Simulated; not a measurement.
# NaF6P, r2SCAN: a self-consistent calculation at fixed positions

Program: an electronic-structure code (development build), plane waves with its own PAW datasets. The cell is strained, with displaced atoms. It was generated, and needn't be a real material.

## Input

Lengths are in Å, energies in eV and positions fractional. Keys for the starting density, mixing and convergence are left out.

```yaml
crystal:
  lattice:
    - [-0.054898, 3.800616, 3.88325]
    - [3.753095, -0.012168, 3.84052]
    - [3.823084, 3.827875, -0.082157]
  atoms:
    - { symbol: Na, position: [0.514043, 0.480875, 0.513528] }
    - { symbol: F, position: [0.801256, 0.200259, 0.21894] }
    - { symbol: F, position: [0.182034, 0.805061, 0.214951] }
    - { symbol: F, position: [0.20906, 0.791802, 0.796787] }
    - { symbol: F, position: [0.795111, 0.189979, 0.795308] }
    - { symbol: F, position: [0.180009, 0.207984, 0.807259] }
    - { symbol: F, position: [0.780862, 0.787669, 0.226746] }
    - { symbol: P, position: [0.017742, 0.993211, 0.992066] }
kpoints:
  mp_grid: { grid: [4, 4, 4], shift: [0.0, 0.0, 0.5] }
magnetization:
  spin_polarized: false
scf:
  occupations: { method: fermi_dirac, width: 0.039 }
  lower_state_search: "off"
hamiltonian:
  pseudopotentials: { kind: paw }
  xc: r2scan
basis:
  ecutwfc: 500
```

## Result

- Free energy: -7111.4417 eV per cell, -888.9302 eV per atom (its zero depends on the PAW datasets)
- Energy extrapolated to zero smearing: -7111.4417 eV per cell
- Valence electrons: 56
- k-points at the start of the run: 32
- Spin: not polarised

Electrons near each atom are the smooth valence density's integral over a sphere (radii in Å: Na 1.40, F 0.96, P 1.39). The spheres may overlap, only waves up to 11 Å⁻¹ are summed, and the values aren't ionic charges.

| Atom | Electrons |
|---|---|
| Na 1 | 8.38 |
| F 2 | 6.87 |
| F 3 | 6.98 |
| F 4 | 6.95 |
| F 5 | 6.89 |
| F 6 | 6.99 |
| F 7 | 6.82 |
| P 8 | 12.55 |

Long-wave Fourier components of the smooth valence density, as its integral over the cell times exp(-iG·r), in electrons:

| h k l | d, Å | Re | Im |
|---|---|---|---|
| 0 0 1 | 4.509 | 4.50 | 0.04 |
| 1 0 0 | 4.467 | 7.00 | 1.25 |
| 0 1 0 | 4.402 | 6.27 | -0.61 |
| 1 1 1 | 4.384 | 5.04 | 0.50 |
| 1 1 0 | 3.901 | 23.5 | -0.35 |
| 1 0 1 | 3.820 | 23.5 | -2.57 |
| 0 1 1 | 3.814 | 22.9 | -0.62 |
| 1 0 -1 | 2.772 | 0.28 | -1.33 |
| 0 1 -1 | 2.743 | 0.18 | 0.56 |
| 2 1 1 | 2.716 | 0.95 | -4.36 |
| 1 1 2 | 2.704 | -0.52 | -0.89 |
| 1 -1 0 | 2.694 | 1.10 | -0.33 |
| 1 2 1 | 2.684 | 0.01 | 1.06 |
| 1 1 -1 | 2.372 | -7.21 | -2.11 |

This state isn't known to be the ground state.
